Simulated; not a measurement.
# Rb2NaCrF6, r2SCAN: a self-consistent calculation at fixed positions

Program: an electronic-structure code (development build), plane waves with its own PAW datasets. The cell is strained, with displaced atoms. It was generated, and needn't be a real material.

## Input

Lengths are in Å, energies in eV and positions fractional. Keys for the starting density, mixing and convergence are left out.

```yaml
crystal:
  lattice:
    - [-0.017249, 4.208337, 4.183135]
    - [4.185689, -0.013083, 4.178969]
    - [4.203133, 4.221616, -0.030527]
  atoms:
    - { symbol: Rb, position: [0.265236, 0.274776, 0.214293] }
    - { symbol: Rb, position: [0.730325, 0.757701, 0.771889] }
    - { symbol: Na, position: [0.48176, 0.504886, 0.507907] }
    - { symbol: Cr, position: [0.006649, 0.996167, 0.983626] }
    - { symbol: F, position: [0.777475, 0.24187, 0.228373] }
    - { symbol: F, position: [0.212507, 0.759838, 0.231656] }
    - { symbol: F, position: [0.241871, 0.754855, 0.76666] }
    - { symbol: F, position: [0.76047, 0.213882, 0.767789] }
    - { symbol: F, position: [0.223898, 0.22546, 0.769797] }
    - { symbol: F, position: [0.742167, 0.786793, 0.217768] }
kpoints:
  mp_grid: { grid: [4, 4, 4], shift: [0.5, 0.0, 0.5] }
magnetization:
  spin_polarized: false
scf:
  occupations: { method: fermi_dirac }
  lower_state_search: "off"
hamiltonian:
  pseudopotentials: { kind: paw }
  xc: r2scan
basis:
  ecutwfc: 500
```

## Result

- Free energy: -16296.8486 eV per cell, -1629.6849 eV per atom (its zero depends on the PAW datasets)
- Energy extrapolated to zero smearing: -16296.6444 eV per cell
- Valence electrons: 83
- k-points at the start of the run: 32
- Spin: not polarised

Electrons near each atom are the smooth valence density's integral over a sphere (radii in Å: Rb 1.40, Na 1.40, Cr 1.40, F 0.96). The spheres may overlap, only waves up to 11 Å⁻¹ are summed, and the values aren't ionic charges.

| Atom | Electrons |
|---|---|
| Rb 1 | 7.48 |
| Rb 2 | 7.48 |
| Na 3 | 8.49 |
| Cr 4 | 13.99 |
| F 5 | 6.72 |
| F 6 | 6.75 |
| F 7 | 6.75 |
| F 8 | 6.74 |
| F 9 | 6.76 |
| F 10 | 6.74 |

Long-wave Fourier components of the smooth valence density, as the integral over the cell of the density times exp(-iG·r), in electrons:

| h k l | d, Å | Re | Im |
|---|---|---|---|
| 0 0 1 | 4.881 | 11.2 | 1.70 |
| 1 0 0 | 4.861 | 6.51 | -1.14 |
| 0 1 0 | 4.854 | 7.93 | 0.64 |
| 1 1 1 | 4.834 | 6.74 | 1.08 |
| 1 0 1 | 4.221 | 19.6 | 0.67 |
| 0 1 1 | 4.203 | 19.3 | 2.20 |
| 1 1 0 | 4.196 | 19.6 | 2.07 |
| 0 1 -1 | 2.985 | 13.9 | -1.89 |
| 1 0 -1 | 2.982 | 13.1 | 0.53 |
| 1 1 2 | 2.978 | 13.2 | 1.60 |
| 1 -1 0 | 2.978 | 13.3 | 3.65 |
| 2 1 1 | 2.967 | 13.9 | -4.91 |
| 1 2 1 | 2.957 | 13.0 | 2.11 |
| 1 0 2 | 2.550 | 0.53 | 1.22 |

This state isn't known to be the ground state. Spin polarisation was switched off, and a magnetic state may lie much lower.
